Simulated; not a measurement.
# O6Ge2Cu2, PBE: a self-consistent calculation at fixed positions

Program: an electronic-structure code (development build), plane waves with its own PAW datasets. The cell is strained, with displaced atoms. It was generated, and needn't be a real material.

## Input

Lengths are in Å, energies in eV and positions fractional. Keys for the starting density, mixing and convergence are left out.

```yaml
crystal:
  lattice:
    - [4.78099, 0.161662, 0.028794]
    - [0.284673, 8.374525, 0.130544]
    - [0.017606, 0.045328, 2.850737]
  atoms:
    - { symbol: O, position: [0.8923, 0.234894, 0.978356] }
    - { symbol: O, position: [0.128578, 0.770577, 0.942113] }
    - { symbol: O, position: [0.265683, 0.08443, 0.509271] }
    - { symbol: O, position: [0.719267, 0.910484, 0.587804] }
    - { symbol: O, position: [0.303136, 0.404105, 0.531897] }
    - { symbol: O, position: [0.737387, 0.562163, 0.487415] }
    - { symbol: Ge, position: [0.088968, 0.243292, 0.496946] }
    - { symbol: Ge, position: [0.872053, 0.727561, 0.500621] }
    - { symbol: Cu, position: [0.489948, 0.006724, 0.922822] }
    - { symbol: Cu, position: [0.459479, 0.514514, 0.008297] }
kpoints:
  mp_grid: { grid: [4, 2, 6], shift: [0.0, 0.5, 0.0] }
magnetization:
  spin_polarized: false
scf:
  occupations: { method: fermi_dirac }
  lower_state_search: "off"
hamiltonian:
  pseudopotentials: { kind: paw }
  xc: pbe
basis:
  ecutwfc: 420
```

## Result

- Free energy: -25236.1160 eV per cell, -2523.6116 eV per atom (its zero depends on the PAW datasets)
- Energy extrapolated to zero smearing: -25236.0147 eV per cell
- Valence electrons: 102
- k-points at the start of the run: 24
- Spin: not polarised

Electrons near each atom are the smooth valence density's integral over a sphere (radii in Å: O 0.95, Ge 1.40, Cu 1.40). The spheres may overlap, only waves up to 11 Å⁻¹ are summed, and the values aren't ionic charges.

| Atom | Electrons |
|---|---|
| O 1 | 5.91 |
| O 2 | 5.63 |
| O 3 | 6.11 |
| O 4 | 5.94 |
| O 5 | 5.80 |
| O 6 | 5.91 |
| Ge 7 | 16.28 |
| Ge 8 | 15.35 |
| Cu 9 | 20.08 |
| Cu 10 | 19.09 |

Long-wave Fourier components of the smooth valence density, as the integral over the cell of the density times exp(-iG·r), in electrons:

| h k l | d, Å | Re | Im |
|---|---|---|---|
| 0 1 0 | 8.357 | -0.14 | -0.17 |
| 1 0 0 | 4.772 | -10.9 | -3.44 |
| 1 1 0 | 4.270 | -16.3 | -1.81 |
| 0 2 0 | 4.178 | 10.8 | -6.56 |
| 1 -1 0 | 4.029 | 16.4 | 2.98 |
| 1 2 0 | 3.255 | -50.8 | -4.62 |
| 1 -2 0 | 3.044 | -51.8 | -4.16 |
| 0 0 1 | 2.850 | -0.09 | 10.9 |
| 0 3 0 | 2.786 | -1.06 | 2.70 |
| 0 1 1 | 2.723 | -0.41 | 10.6 |
| 0 1 -1 | 2.672 | 1.99 | -7.53 |
| 1 3 0 | 2.480 | -9.97 | 4.15 |
| 1 0 1 | 2.458 | -29.2 | -10.2 |
| 1 0 -1 | 2.435 | -29.1 | -0.57 |

This state isn't known to be the ground state.
